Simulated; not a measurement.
# CsHg4As3, a composed functional: a self-consistent calculation at fixed positions

Program: an electronic-structure code (development build), plane waves with its own PAW datasets. The cell is a known structure type with other elements put in, at an estimated volume. It was generated, and needn't be a real material.

## Input

Lengths are in Å, energies in eV and positions fractional. Keys for the starting density, mixing and convergence are left out.

```yaml
crystal:
  lattice:
    - [4.558746, 0.0, 0.0]
    - [0.0, 4.558746, 0.0]
    - [0.0, 0.0, 10.930251]
  atoms:
    - { symbol: Cs, position: [0.0, 0.0, 0.5] }
    - { symbol: Hg, position: [0.0, 0.5, 0.16323] }
    - { symbol: Hg, position: [0.5, 0.0, 0.16323] }
    - { symbol: Hg, position: [0.0, 0.5, 0.83677] }
    - { symbol: Hg, position: [0.5, 0.0, 0.83677] }
    - { symbol: As, position: [0.5, 0.5, 0.3015] }
    - { symbol: As, position: [0.5, 0.5, 0.6985] }
    - { symbol: As, position: [0.0, 0.0, 0.0] }
kpoints:
  mp_grid: { grid: [4, 4, 2], shift: [0.0, 0.0, 0.0] }
magnetization:
  spin_polarized: false
scf:
  occupations: { method: methfessel_paxton, width: 0.0312 }
  lower_state_search: "off"
hamiltonian:
  pseudopotentials: { kind: paw }
  xc: { exchange: r2scan, correlation: pbe }
basis:
  ecutwfc: 500
```

## Result

- Free energy: -75581.6908 eV per cell, -9447.7113 eV per atom (its zero depends on the PAW datasets)
- Energy extrapolated to zero smearing: -75581.6907 eV per cell
- Valence electrons: 134
- k-points at the start of the run: 12
- Spin: not polarised

Electrons near each atom are the smooth valence density's integral over a sphere (radii in Å: Cs 1.40, Hg 1.40, As 1.40). The spheres may overlap, only waves up to 11 Å⁻¹ are summed, and the values aren't ionic charges.

| Atom | Electrons |
|---|---|
| Cs 1 | 6.69 |
| Hg 2 | 18.54 |
| Hg 3 | 18.54 |
| Hg 4 | 18.54 |
| Hg 5 | 18.54 |
| As 6 | 14.00 |
| As 7 | 14.00 |
| As 8 | 14.02 |

Long-wave Fourier components of the smooth valence density, as its integral over the cell times exp(-iG·r), in electrons:

| h k l | d, Å | Re | Im |
|---|---|---|---|
| 0 0 1 | 10.930 | 37.0 | 0.00 |
| 0 0 2 | 5.465 | -33.3 | 0.00 |
| 0 1 0 | 4.559 | -7.22 | 0.00 |
| 1 0 0 | 4.559 | -7.22 | 0.00 |
| 0 1 1 | 4.207 | 14.9 | 0.00 |
| 0 1 -1 | 4.207 | 14.9 | 0.00 |
| 1 0 1 | 4.207 | 14.9 | 0.00 |
| 1 0 -1 | 4.207 | 14.9 | 0.00 |
| 0 0 3 | 3.643 | -31.4 | 0.00 |
| 0 1 2 | 3.501 | 32.5 | 0.00 |
| 0 1 -2 | 3.501 | 32.5 | 0.00 |
| 1 0 2 | 3.501 | 32.5 | 0.00 |
| 1 0 -2 | 3.501 | 32.5 | 0.00 |
| 1 1 0 | 3.224 | -17.8 | 0.00 |

This state isn't known to be the ground state.
